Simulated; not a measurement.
# H8Na2Ga2, PBE: a self-consistent calculation at fixed positions

Program: an electronic-structure code (development build), plane waves with its own PAW datasets. The cell matches entry 1536153 of the Crystallography Open Database, at 0.990 times its volume per atom.

## Input

Lengths are in Å, energies in eV and positions fractional. Keys for the starting density, mixing and convergence are left out.

```yaml
crystal:
  lattice:
    - [3.500102, 3.217823, 0.0]
    - [3.500102, -3.217823, 0.0]
    - [0.0, 0.0, -7.021829]
  atoms:
    - { symbol: H, position: [0.1744, 0.1998, 0.75] }
    - { symbol: H, position: [0.8256, 0.8002, 0.25] }
    - { symbol: H, position: [0.1998, 0.1744, 0.25] }
    - { symbol: H, position: [0.8002, 0.8256, 0.75] }
    - { symbol: H, position: [0.6911, 0.3089, 0.572] }
    - { symbol: H, position: [0.3089, 0.6911, 0.072] }
    - { symbol: H, position: [0.3089, 0.6911, 0.428] }
    - { symbol: H, position: [0.6911, 0.3089, 0.928] }
    - { symbol: Na, position: [0.3534, 0.6466, 0.75] }
    - { symbol: Na, position: [0.6466, 0.3534, 0.25] }
    - { symbol: Ga, position: [0.839, 0.161, 0.75] }
    - { symbol: Ga, position: [0.161, 0.839, 0.25] }
kpoints:
  mp_grid: { grid: [4, 4, 3], shift: [0.0, 0.0, 0.5] }
magnetization:
  spin_polarized: false
scf:
  occupations: { method: fermi_dirac }
  lower_state_search: "off"
hamiltonian:
  pseudopotentials: { kind: paw }
  xc: pbe
basis:
  ecutwfc: 420
```

## Result

- Free energy: -10667.0004 eV per cell, -888.9167 eV per atom (its zero depends on the PAW datasets)
- Energy extrapolated to zero smearing: -10667.0004 eV per cell
- Valence electrons: 52
- k-points at the start of the run: 14
- Spin: not polarised

Electrons near each atom are the smooth valence density's integral over a sphere (radii in Å: H 0.66, Na 1.40, Ga 1.40). The spheres may overlap, only waves up to 11 Å⁻¹ are summed, and the values aren't ionic charges.

| Atom | Electrons |
|---|---|
| H 1 | 0.67 |
| H 2 | 0.67 |
| H 3 | 0.67 |
| H 4 | 0.67 |
| H 5 | 0.70 |
| H 6 | 0.70 |
| H 7 | 0.70 |
| H 8 | 0.70 |
| Na 9 | 8.22 |
| Na 10 | 8.22 |
| Ga 11 | 12.56 |
| Ga 12 | 12.56 |

Long-wave Fourier components of the smooth valence density, as its integral over the cell times exp(-iG·r), in electrons:

| h k l | d, Å | Re | Im |
|---|---|---|---|
| 0 1 0 | 4.738 | 2.45 | 0.00 |
| 1 0 0 | 4.738 | 2.45 | 0.00 |
| 0 1 1 | 3.927 | 7.36 | 0.00 |
| 0 1 -1 | 3.927 | -7.36 | 0.00 |
| 1 0 1 | 3.927 | -7.36 | 0.00 |
| 1 0 -1 | 3.927 | 7.36 | 0.00 |
| 0 0 2 | 3.511 | -34.8 | 0.00 |
| 1 1 0 | 3.500 | 34.6 | 0.00 |
| 1 -1 0 | 3.218 | -11.1 | 0.00 |
| 1 -1 1 | 2.925 | -28.4 | 0.00 |
| 1 -1 -1 | 2.925 | 28.4 | 0.00 |
| 0 1 2 | 2.821 | -3.18 | 0.00 |
| 0 1 -2 | 2.821 | -3.18 | 0.00 |
| 1 0 2 | 2.821 | -3.18 | 0.00 |

This state isn't known to be the ground state.
